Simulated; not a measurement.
# SrGaHSn, r2SCAN with spin-orbit coupling: a self-consistent calculation at fixed positions

Program: an electronic-structure code (development build), plane waves with its own PAW datasets. The cell is a known structure type with other elements put in, at an estimated volume. It was generated, and needn't be a real material.

## Input

Lengths are in Å, energies in eV and positions fractional. Keys for the starting density, mixing and convergence are left out.

```yaml
crystal:
  lattice:
    - [2.208469, 3.825179, 0.0]
    - [-2.208469, 3.825179, 0.0]
    - [0.0, 0.0, 5.275836]
  atoms:
    - { symbol: Sr, position: [0.0, 0.0, 0.0] }
    - { symbol: Ga, position: [0.6667, 0.6666, 0.5494] }
    - { symbol: H, position: [0.6667, 0.6666, 0.9031] }
    - { symbol: Sn, position: [0.3333, 0.3334, 0.4444] }
kpoints:
  mp_grid: { grid: [5, 5, 4], shift: [0.0, 0.0, 0.0] }
magnetization:
  noncollinear: true
  spin_orbit: true
scf:
  occupations: { method: fermi_dirac }
hamiltonian:
  pseudopotentials: { kind: paw_fr }
  xc: r2scan
basis:
  ecutwfc: 500
```

## Result

- Free energy: -13385.0153 eV per cell, -3346.2538 eV per atom (its zero depends on the PAW datasets)
- Energy extrapolated to zero smearing: -13385.0139 eV per cell
- Valence electrons: 38
- k-points at the start of the run: 33
- Spin: spinor wavefunctions, with every site's spin moment under 0.01 μB

Electrons near each atom are the smooth valence density's integral over a sphere (radii in Å: Sr 1.40, Ga 1.40, H 0.66, Sn 1.40). The spheres may overlap, only waves up to 11 Å⁻¹ are summed, and the values aren't ionic charges.

| Atom | Electrons |
|---|---|
| Sr 1 | 7.97 |
| Ga 2 | 12.15 |
| H 3 | 0.65 |
| Sn 4 | 12.47 |

Long-wave Fourier components of the smooth valence density, as its integral over the cell times exp(-iG·r), in electrons:

| h k l | d, Å | Re | Im |
|---|---|---|---|
| 0 0 1 | 5.276 | -13.5 | 0.02 |
| 0 1 0 | 3.825 | -4.66 | 1.01 |
| 1 0 0 | 3.825 | -4.65 | 1.01 |
| 1 1 0 | 3.825 | -4.65 | -1.01 |
| 0 1 1 | 3.097 | 7.47 | -0.42 |
| 0 1 -1 | 3.097 | 18.1 | -0.09 |
| 1 0 1 | 3.097 | 7.46 | -0.42 |
| 1 0 -1 | 3.097 | 18.1 | -0.09 |
| 1 1 1 | 3.097 | 18.1 | 0.09 |
| 1 1 -1 | 3.097 | 7.46 | 0.42 |
| 0 0 2 | 2.638 | 16.5 | 0.32 |
| 1 2 0 | 2.208 | 16.7 | 0.00 |
| 1 -1 0 | 2.208 | 16.7 | 0.00 |
| 2 1 0 | 2.208 | 16.7 | 0.00 |

This state isn't known to be the ground state.
